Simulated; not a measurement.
# Rb2NaCrF6, BLYP: a self-consistent calculation at fixed positions

Program: an electronic-structure code (development build), plane waves with its own PAW datasets. The cell matches entry 1532266 of the Crystallography Open Database, at 1.039 times its volume per atom.

## Input

Lengths are in Å, energies in eV and positions fractional. Keys for the starting density, mixing and convergence are left out.

```yaml
crystal:
  lattice:
    - [0.0, 4.262591, 4.262591]
    - [4.262591, 0.0, 4.262591]
    - [4.262591, 4.262591, 0.0]
  atoms:
    - { symbol: Rb, position: [0.25, 0.25, 0.25] }
    - { symbol: Rb, position: [0.75, 0.75, 0.75] }
    - { symbol: Na, position: [0.5, 0.5, 0.5] }
    - { symbol: Cr, position: [0.0, 0.0, 0.0] }
    - { symbol: F, position: [0.77, 0.23, 0.23] }
    - { symbol: F, position: [0.23, 0.77, 0.23] }
    - { symbol: F, position: [0.23, 0.77, 0.77] }
    - { symbol: F, position: [0.77, 0.23, 0.77] }
    - { symbol: F, position: [0.23, 0.23, 0.77] }
    - { symbol: F, position: [0.77, 0.77, 0.23] }
kpoints:
  mp_grid: { grid: [4, 4, 4], shift: [0.0, 0.0, 0.0] }
magnetization:
  spin_polarized: true
  magnetic_field: -3.41
scf:
  occupations: { method: fermi_dirac }
hamiltonian:
  pseudopotentials: { kind: paw }
  xc: blyp
basis:
  ecutwfc: 420
```

## Result

- Free energy: -16310.8236 eV per cell, -1631.0824 eV per atom (its zero depends on the PAW datasets)
- Energy extrapolated to zero smearing: -16310.8236 eV per cell
- Valence electrons: 83
- k-points at the start of the run: 8
- Spin: collinear
- Total spin moment of the cell: about -3.0 μB

Electrons near each atom are the smooth valence density's integral over a sphere (radii in Å: Rb 1.40, Na 1.40, Cr 1.40, F 0.96). The spheres may overlap, only waves up to 11 Å⁻¹ are summed, and the values aren't ionic charges. The spin moments are the program's own, from other spheres that don't overlap.

| Atom | Electrons | Spin moment, μB |
|---|---|---|
| Rb 1 | 7.46 | 0.00 |
| Rb 2 | 7.46 | 0.00 |
| Na 3 | 8.40 | 0.00 |
| Cr 4 | 13.88 | -2.40 |
| F 5 | 6.71 | -0.02 |
| F 6 | 6.71 | -0.02 |
| F 7 | 6.71 | -0.02 |
| F 8 | 6.71 | -0.02 |
| F 9 | 6.71 | -0.02 |
| F 10 | 6.71 | -0.02 |

Long-wave Fourier components of the smooth valence density, as its integral over the cell times exp(-iG·r), in electrons:

| h k l | d, Å | Re | Im |
|---|---|---|---|
| 0 0 1 | 4.922 | 8.66 | 0.00 |
| 0 1 0 | 4.922 | 8.66 | 0.00 |
| 1 0 0 | 4.922 | 8.66 | 0.00 |
| 1 1 1 | 4.922 | 8.66 | 0.00 |
| 0 1 1 | 4.263 | 19.7 | 0.00 |
| 1 0 1 | 4.263 | 19.7 | 0.00 |
| 1 1 0 | 4.263 | 19.7 | 0.00 |
| 0 1 -1 | 3.014 | 13.9 | 0.00 |
| 1 0 -1 | 3.014 | 13.9 | 0.00 |
| 1 1 2 | 3.014 | 13.9 | 0.00 |
| 1 -1 0 | 3.014 | 13.9 | 0.00 |
| 1 2 1 | 3.014 | 13.9 | 0.00 |
| 2 1 1 | 3.014 | 13.9 | 0.00 |
| 0 1 2 | 2.570 | 0.90 | 0.00 |

This state isn't known to be the ground state.
